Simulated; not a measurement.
# Li2PdO2, r2SCAN: a self-consistent calculation at fixed positions

Program: an electronic-structure code (development build), plane waves with its own PAW datasets. The cell is a known structure type with other elements put in, at an estimated volume. It was generated, and needn't be a real material.

## Input

Lengths are in Å, energies in eV and positions fractional. Keys for the starting density, mixing and convergence are left out.

```yaml
crystal:
  lattice:
    - [0.0, 2.912455, 0.0]
    - [3.72122, 0.0, 0.0]
    - [1.86061, 1.456227, -4.774328]
  atoms:
    - { symbol: Li, position: [0.2869, 0.7869, 0.4262] }
    - { symbol: Li, position: [0.7131, 0.2131, 0.5738] }
    - { symbol: Pd, position: [0.0, 0.5, 0.0] }
    - { symbol: O, position: [0.3577, 0.3577, 0.2846] }
    - { symbol: O, position: [0.6423, 0.6423, 0.7154] }
kpoints:
  mp_grid: { grid: [6, 5, 4], shift: [0.5, 0.0, 0.0] }
magnetization:
  spin_polarized: false
scf:
  occupations: { method: fermi_dirac }
  lower_state_search: "off"
hamiltonian:
  pseudopotentials: { kind: paw }
  xc: r2scan
basis:
  ecutwfc: 500
```

## Result

- Free energy: -8535.2957 eV per cell, -1707.0591 eV per atom (its zero depends on the PAW datasets)
- Energy extrapolated to zero smearing: -8535.2957 eV per cell
- Valence electrons: 36
- k-points at the start of the run: 60
- Spin: not polarised

Electrons near each atom are the smooth valence density's integral over a sphere (radii in Å: Li 1.40, Pd 1.40, O 0.95). The spheres may overlap, only waves up to 11 Å⁻¹ are summed, and the values aren't ionic charges.

| Atom | Electrons |
|---|---|
| Li 1 | 3.61 |
| Li 2 | 3.61 |
| Pd 3 | 17.78 |
| O 4 | 5.77 |
| O 5 | 5.77 |

Long-wave Fourier components of the smooth valence density, as its integral over the cell times exp(-iG·r), in electrons:

| h k l | d, Å | Re | Im |
|---|---|---|---|
| 0 0 1 | 4.774 | 8.36 | 0.00 |
| 0 1 0 | 3.467 | -17.9 | 0.00 |
| 0 1 1 | 3.467 | -17.9 | 0.00 |
| 1 0 0 | 2.786 | 4.79 | 0.00 |
| 1 0 1 | 2.786 | 4.79 | 0.00 |
| 0 1 2 | 2.419 | -4.71 | 0.00 |
| 0 1 -1 | 2.419 | -4.71 | 0.00 |
| 0 0 2 | 2.387 | 4.73 | 0.00 |
| 1 1 1 | 2.293 | -5.00 | 0.00 |
| 1 -1 0 | 2.293 | -5.00 | 0.00 |
| 1 0 2 | 2.149 | 16.5 | 0.00 |
| 1 0 -1 | 2.149 | 16.5 | 0.00 |
| 1 1 0 | 2.067 | -6.48 | 0.00 |
| 1 1 2 | 2.067 | -6.48 | 0.00 |

This state isn't known to be the ground state.
